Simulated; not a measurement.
# NC3SiH7, B3LYP: a self-consistent calculation at fixed positions

Program: an electronic-structure code (development build), plane waves with its own PAW datasets. The system is an isolated atom, molecule or cluster in a periodic box.

## Input

Lengths are in Å, energies in eV and positions fractional. Keys for the starting density, mixing and convergence are left out.

```yaml
crystal:
  lattice:
    - [9.735225, 0.0, 0.0]
    - [0.0, 9.51547, 0.0]
    - [0.0, 0.0, 13.848352]
  atoms:
    - { symbol: "N", position: [0.414607868, 0.521764016, 0.634229501] }
    - { symbol: C, position: [0.4252445, 0.517076953, 0.524146387] }
    - { symbol: Si, position: [0.427164996, 0.50945763, 0.4276476] }
    - { symbol: C, position: [0.566884392, 0.472840312, 0.668342074] }
    - { symbol: C, position: [0.436844191, 0.501022069, 0.277837729] }
    - { symbol: H, position: [0.402251322, 0.621677063, 0.651599625] }
    - { symbol: H, position: [0.544357689, 0.488872978, 0.74004701] }
    - { symbol: H, position: [0.630217007, 0.561110121, 0.639462543] }
    - { symbol: H, position: [0.578022803, 0.378322937, 0.648114193] }
    - { symbol: H, position: [0.369782993, 0.580955066, 0.262496044] }
    - { symbol: H, position: [0.545696664, 0.528887267, 0.265771109] }
    - { symbol: H, position: [0.428886537, 0.387164263, 0.25995299] }
kpoints:
  mp_grid: { grid: [1, 1, 1], shift: [0, 0, 0] }
magnetization:
  spin_polarized: false
scf:
  occupations: { method: fermi_dirac }
hamiltonian:
  pseudopotentials: { kind: paw }
  xc: b3lyp
basis:
  ecutwfc: 420
```

## Result

- Free energy: -1886.6675 eV per cell, -157.2223 eV per atom (its zero depends on the PAW datasets)
- Valence electrons: 28
- k-points at the start of the run: 1
- Spin: not polarised

Electrons near each atom are the smooth valence density's integral over a sphere (radii in Å: N 1.02, C 1.06, Si 1.40, H 0.66). The spheres may overlap, only waves up to 11 Å⁻¹ are summed, and the values aren't ionic charges.

| Atom | Electrons |
|---|---|
| N 1 | 5.24 |
| C 2 | 4.37 |
| Si 3 | 4.71 |
| C 4 | 4.65 |
| C 5 | 4.37 |
| H 6 | 1.03 |
| H 7 | 0.97 |
| H 8 | 0.85 |
| H 9 | 1.08 |
| H 10 | 0.95 |
| H 11 | 0.85 |
| H 12 | 0.83 |

Long-wave Fourier components of the smooth valence density, as its integral over the cell times exp(-iG·r), in electrons:

| h k l | d, Å | Re | Im |
|---|---|---|---|
| 0 0 1 | 13.848 | -15.3 | 2.77 |
| 1 0 0 | 9.735 | -23.2 | -5.76 |
| 0 1 0 | 9.515 | -25.4 | 0.88 |
| 1 0 1 | 7.964 | 9.88 | 1.67 |
| 1 0 -1 | 7.964 | 15.3 | 6.04 |
| 0 1 1 | 7.843 | 13.9 | -3.47 |
| 0 1 -1 | 7.843 | 13.9 | 1.68 |
| 0 0 2 | 6.924 | -4.39 | -7.52 |
| 1 1 0 | 6.805 | 22.3 | 4.68 |
| 1 -1 0 | 6.805 | 19.9 | 5.78 |
| 1 1 1 | 6.107 | -9.87 | -0.14 |
| 1 1 -1 | 6.107 | -14.5 | -5.62 |
| 1 -1 1 | 6.107 | -8.29 | -2.91 |
| 1 -1 -1 | 6.107 | -13.0 | -5.56 |

This state isn't known to be the ground state.
